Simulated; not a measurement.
# K2NaF6Mo, a composed functional: a self-consistent calculation at fixed positions

Program: an electronic-structure code (development build), plane waves with its own PAW datasets. The cell is strained, with displaced atoms. It was generated, and needn't be a real material.

## Input

Lengths are in Å, energies in eV and positions fractional. Keys for the starting density, mixing and convergence are left out.

```yaml
crystal:
  lattice:
    - [-0.025234, 4.382906, 4.437343]
    - [4.162425, 0.072381, 4.339728]
    - [4.132439, 4.255305, 0.102367]
  atoms:
    - { symbol: K, position: [0.277463, 0.268341, 0.205928] }
    - { symbol: K, position: [0.715154, 0.734992, 0.783973] }
    - { symbol: Na, position: [0.474719, 0.495102, 0.512955] }
    - { symbol: F, position: [0.737212, 0.233068, 0.260285] }
    - { symbol: F, position: [0.257018, 0.750757, 0.263215] }
    - { symbol: F, position: [0.211678, 0.753237, 0.769576] }
    - { symbol: F, position: [0.740681, 0.227004, 0.769228] }
    - { symbol: F, position: [0.219437, 0.267941, 0.765854] }
    - { symbol: F, position: [0.781193, 0.747703, 0.249264] }
    - { symbol: Mo, position: [0.012873, 0.001446, 0.996066] }
kpoints:
  mp_grid: { grid: [4, 4, 4], shift: [0.0, 0.5, 0.5] }
magnetization:
  spin_polarized: false
scf:
  occupations: { method: fermi_dirac }
  lower_state_search: "off"
hamiltonian:
  pseudopotentials: { kind: paw }
  xc: { exchange: b88, correlation: pbe }
basis:
  ecutwfc: 420
```

## Result

- Free energy: -14410.8960 eV per cell, -1441.0896 eV per atom (its zero depends on the PAW datasets)
- Energy extrapolated to zero smearing: -14410.6980 eV per cell
- Valence electrons: 83
- k-points at the start of the run: 32
- Spin: not polarised

Electrons near each atom are the smooth valence density's integral over a sphere (radii in Å: K 1.40, Na 1.40, F 0.96, Mo 1.40). The spheres may overlap, only waves up to 11 Å⁻¹ are summed, and the values aren't ionic charges.

| Atom | Electrons |
|---|---|
| K 1 | 7.82 |
| K 2 | 7.81 |
| Na 3 | 8.78 |
| F 4 | 6.72 |
| F 5 | 6.71 |
| F 6 | 6.74 |
| F 7 | 6.70 |
| F 8 | 6.73 |
| F 9 | 6.70 |
| Mo 10 | 12.67 |

Long-wave Fourier components of the smooth valence density, as the integral over the cell of the density times exp(-iG·r), in electrons:

| h k l | d, Å | Re | Im |
|---|---|---|---|
| 1 0 0 | 5.010 | 3.25 | -1.97 |
| 1 1 1 | 4.970 | 3.55 | -1.56 |
| 0 1 0 | 4.865 | 2.43 | -0.17 |
| 0 0 1 | 4.818 | 7.52 | 0.85 |
| 1 1 0 | 4.334 | 17.4 | 4.54 |
| 1 0 1 | 4.279 | 17.0 | 0.72 |
| 0 1 1 | 4.160 | 17.2 | -1.46 |
| 2 1 1 | 3.118 | 13.4 | 5.62 |
| 1 2 1 | 3.003 | 13.3 | 1.13 |
| 1 -1 0 | 3.002 | 13.1 | 0.55 |
| 1 0 -1 | 2.999 | 12.9 | -1.37 |
| 0 1 -1 | 2.977 | 12.7 | -0.27 |
| 1 1 2 | 2.963 | 13.1 | 0.23 |
| 2 1 0 | 2.636 | 0.74 | -2.79 |

This state isn't known to be the ground state.
